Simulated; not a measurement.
# SmNi2Ge2, a composed functional: a self-consistent calculation at fixed positions

Program: an electronic-structure code (development build), plane waves with its own PAW datasets. The cell is a known structure type with other elements put in, then strained and with its atoms displaced. It was generated, and needn't be a real material.

## Input

Lengths are in Å, energies in eV and positions fractional. Keys for the starting density, mixing and convergence are left out.

```yaml
crystal:
  lattice:
    - [-0.056716, 4.092156, 0.071378]
    - [4.092991, -0.056716, 0.029997]
    - [1.9822, 1.932208, -4.800878]
  atoms:
    - { symbol: Sm, position: [0.026953, 0.989846, 0.999417] }
    - { symbol: Ni, position: [0.710174, 0.25589, 0.499639] }
    - { symbol: Ni, position: [0.229795, 0.747846, 0.474273] }
    - { symbol: Ge, position: [0.321821, 0.42258, 0.26482] }
    - { symbol: Ge, position: [0.659965, 0.626946, 0.71208] }
kpoints:
  mp_grid: { grid: [5, 5, 4], shift: [0.0, 0.5, 0.0] }
magnetization:
  spin_polarized: false
scf:
  occupations: { method: gaussian, width: 0.0692 }
  lower_state_search: "off"
hamiltonian:
  pseudopotentials: { kind: paw }
  xc: { exchange: { slater: 0.81, rpw86: 0.19 }, correlation: lyp }
basis:
  ecutwfc: 420
```

## Result

- Free energy: -27979.8984 eV per cell, -5595.9797 eV per atom (its zero depends on the PAW datasets)
- Energy extrapolated to zero smearing: -27979.8326 eV per cell
- Valence electrons: 80
- k-points at the start of the run: 51
- Spin: not polarised

Electrons near each atom are the smooth valence density's integral over a sphere (radii in Å: Sm 1.40, Ni 1.38, Ge 1.40). The spheres may overlap, only waves up to 11 Å⁻¹ are summed, and the values aren't ionic charges.

| Atom | Electrons |
|---|---|
| Sm 1 | 13.75 |
| Ni 2 | 17.97 |
| Ni 3 | 18.20 |
| Ge 4 | 13.59 |
| Ge 5 | 13.37 |

Long-wave Fourier components of the smooth valence density, as the integral over the cell of the density times exp(-iG·r), in electrons:

| h k l | d, Å | Re | Im |
|---|---|---|---|
| 0 0 1 | 4.849 | -23.6 | -2.87 |
| 1 0 0 | 3.816 | -2.01 | -2.78 |
| 0 1 0 | 3.791 | -7.51 | 3.41 |
| 0 1 1 | 3.749 | 3.68 | 1.77 |
| 1 0 1 | 3.721 | -7.04 | -4.08 |
| 1 -1 0 | 2.934 | -1.13 | -3.63 |
| 1 1 1 | 2.852 | 1.21 | -8.17 |
| 1 0 -1 | 2.581 | 27.4 | -1.14 |
| 0 1 -1 | 2.556 | 18.2 | -2.31 |
| 1 -1 -1 | 2.526 | 21.6 | -0.14 |
| 0 1 2 | 2.518 | 19.1 | -0.37 |
| 1 1 0 | 2.498 | 28.9 | 3.87 |
| 1 -1 1 | 2.494 | 34.6 | 6.51 |
| 1 0 2 | 2.493 | 21.8 | 2.27 |

This state isn't known to be the ground state. Spin polarisation was switched off, and a magnetic state may lie much lower.
